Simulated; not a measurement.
# Cs3S2O8H, LDA: a self-consistent calculation at fixed positions

Program: an electronic-structure code (development build), plane waves with its own PAW datasets. The cell is a known structure type with other elements put in, at an estimated volume. It was generated, and needn't be a real material.

## Input

Lengths are in Å, energies in eV and positions fractional. Keys for the starting density, mixing and convergence are left out.

```yaml
crystal:
  lattice:
    - [5.369868, 3.148532, 0.0]
    - [5.369868, -3.148532, 0.0]
    - [3.175736, 0.0, -7.69653]
  atoms:
    - { symbol: Cs, position: [0.0, 0.0, 0.0] }
    - { symbol: Cs, position: [0.19761, 0.19761, 0.39276] }
    - { symbol: Cs, position: [0.80239, 0.80239, 0.60724] }
    - { symbol: S, position: [0.42702, 0.42702, 0.76505] }
    - { symbol: S, position: [0.57298, 0.57298, 0.23495] }
    - { symbol: O, position: [0.6974, 0.2754, 0.3094] }
    - { symbol: O, position: [0.7246, 0.3026, 0.6906] }
    - { symbol: O, position: [0.3026, 0.7246, 0.6906] }
    - { symbol: O, position: [0.2754, 0.6974, 0.3094] }
    - { symbol: O, position: [0.3906, 0.3906, 0.9793] }
    - { symbol: O, position: [0.6094, 0.6094, 0.0207] }
    - { symbol: O, position: [0.2881, 0.2881, 0.738] }
    - { symbol: O, position: [0.7119, 0.7119, 0.262] }
    - { symbol: H, position: [0.5, 0.5, 0.0] }
kpoints:
  mp_grid: { grid: [4, 4, 3], shift: [0.5, 0.5, 0.5] }
magnetization:
  spin_polarized: false
scf:
  occupations: { method: fermi_dirac }
  lower_state_search: "off"
hamiltonian:
  pseudopotentials: { kind: paw }
  xc: lda
basis:
  ecutwfc: 420
```

## Result

- Free energy: -22713.5606 eV per cell, -1622.3972 eV per atom (its zero depends on the PAW datasets)
- Energy extrapolated to zero smearing: -22713.5606 eV per cell
- Valence electrons: 88
- k-points at the start of the run: 16
- Spin: not polarised

Electrons near each atom are the smooth valence density's integral over a sphere (radii in Å: Cs 1.40, S 1.32, O 0.95, H 0.66). The spheres may overlap, only waves up to 11 Å⁻¹ are summed, and the values aren't ionic charges.

| Atom | Electrons |
|---|---|
| Cs 1 | 6.68 |
| Cs 2 | 6.67 |
| Cs 3 | 6.67 |
| S 4 | 7.80 |
| S 5 | 7.80 |
| O 6 | 5.69 |
| O 7 | 5.69 |
| O 8 | 5.69 |
| O 9 | 5.69 |
| O 10 | 5.73 |
| O 11 | 5.73 |
| O 12 | 5.69 |
| O 13 | 5.69 |
| H 14 | 0.74 |

Long-wave Fourier components of the smooth valence density, as its integral over the cell times exp(-iG·r), in electrons:

| h k l | d, Å | Re | Im |
|---|---|---|---|
| 0 0 1 | 7.697 | -0.21 | 0.00 |
| 0 1 0 | 5.318 | -14.8 | 0.00 |
| 1 0 0 | 5.318 | -14.8 | 0.00 |
| 1 1 1 | 5.164 | -4.60 | 0.00 |
| 1 1 0 | 4.964 | 16.2 | 0.00 |
| 0 1 1 | 4.864 | 3.08 | 0.00 |
| 1 0 1 | 4.864 | 3.08 | 0.00 |
| 0 1 -1 | 4.009 | -12.4 | 0.00 |
| 1 0 -1 | 4.009 | -12.4 | 0.00 |
| 0 0 2 | 3.848 | -14.2 | 0.00 |
| 1 1 2 | 3.830 | -3.82 | 0.00 |
| 1 1 -1 | 3.594 | 15.8 | 0.00 |
| 0 1 2 | 3.473 | 15.3 | 0.00 |
| 1 0 2 | 3.473 | 15.3 | 0.00 |

This state isn't known to be the ground state.
